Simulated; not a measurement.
# Cd2Hg2O4, r2SCAN: a self-consistent calculation at fixed positions

Program: an electronic-structure code (development build), plane waves with its own PAW datasets. The cell is strained, with displaced atoms. It was generated, and needn't be a real material.

## Input

Lengths are in Å, energies in eV and positions fractional. Keys for the starting density, mixing and convergence are left out.

```yaml
crystal:
  lattice:
    - [2.889561, 5.048757, 0.016332]
    - [2.914263, -1.697071, 0.011431]
    - [0.101602, -0.004632, -5.919532]
  atoms:
    - { symbol: Cd, position: [0.026879, 0.01955, 0.977162] }
    - { symbol: Cd, position: [0.489731, 0.521938, 0.026229] }
    - { symbol: Hg, position: [0.216301, 0.780045, 0.493721] }
    - { symbol: Hg, position: [0.714447, 0.217766, 0.535154] }
    - { symbol: O, position: [0.203016, 0.412483, 0.2133] }
    - { symbol: O, position: [0.657196, 0.035875, 0.219558] }
    - { symbol: O, position: [0.39907, 0.036391, 0.831408] }
    - { symbol: O, position: [0.818272, 0.570724, 0.845399] }
kpoints:
  mp_grid: { grid: [3, 5, 3], shift: [0.0, 0.5, 0.5] }
magnetization:
  spin_polarized: false
scf:
  occupations: { method: fermi_dirac }
  lower_state_search: "off"
hamiltonian:
  pseudopotentials: { kind: paw }
  xc: r2scan
basis:
  ecutwfc: 500
```

## Result

- Free energy: -46460.3739 eV per cell, -5807.5467 eV per atom (its zero depends on the PAW datasets)
- Energy extrapolated to zero smearing: -46460.3580 eV per cell
- Valence electrons: 104
- k-points at the start of the run: 23
- Spin: not polarised

Electrons near each atom are the smooth valence density's integral over a sphere (radii in Å: Cd 1.40, Hg 1.40, O 0.95). The spheres may overlap, only waves up to 11 Å⁻¹ are summed, and the values aren't ionic charges.

| Atom | Electrons |
|---|---|
| Cd 1 | 18.76 |
| Cd 2 | 19.15 |
| Hg 3 | 18.50 |
| Hg 4 | 18.60 |
| O 5 | 5.67 |
| O 6 | 5.62 |
| O 7 | 5.61 |
| O 8 | 5.62 |

Long-wave Fourier components of the smooth valence density, as its integral over the cell times exp(-iG·r), in electrons:

| h k l | d, Å | Re | Im |
|---|---|---|---|
| 0 0 1 | 5.920 | 9.00 | 1.28 |
| 1 0 0 | 5.817 | -4.09 | -2.99 |
| 1 0 1 | 4.160 | -6.53 | 1.04 |
| 1 0 -1 | 4.138 | 4.29 | -5.86 |
| 0 1 0 | 3.372 | 6.19 | -2.33 |
| 0 0 2 | 2.960 | 36.7 | -0.57 |
| 0 1 1 | 2.945 | -5.22 | 4.16 |
| 1 -1 0 | 2.927 | -2.12 | -3.42 |
| 0 1 -1 | 2.915 | -4.50 | -4.64 |
| 2 0 0 | 2.909 | -3.45 | -11.8 |
| 1 1 0 | 2.908 | 36.7 | 2.96 |
| 1 0 2 | 2.643 | 6.26 | 4.20 |
| 1 0 -2 | 2.633 | -1.69 | -11.2 |
| 1 -1 -1 | 2.632 | 30.4 | 6.67 |

This state isn't known to be the ground state.
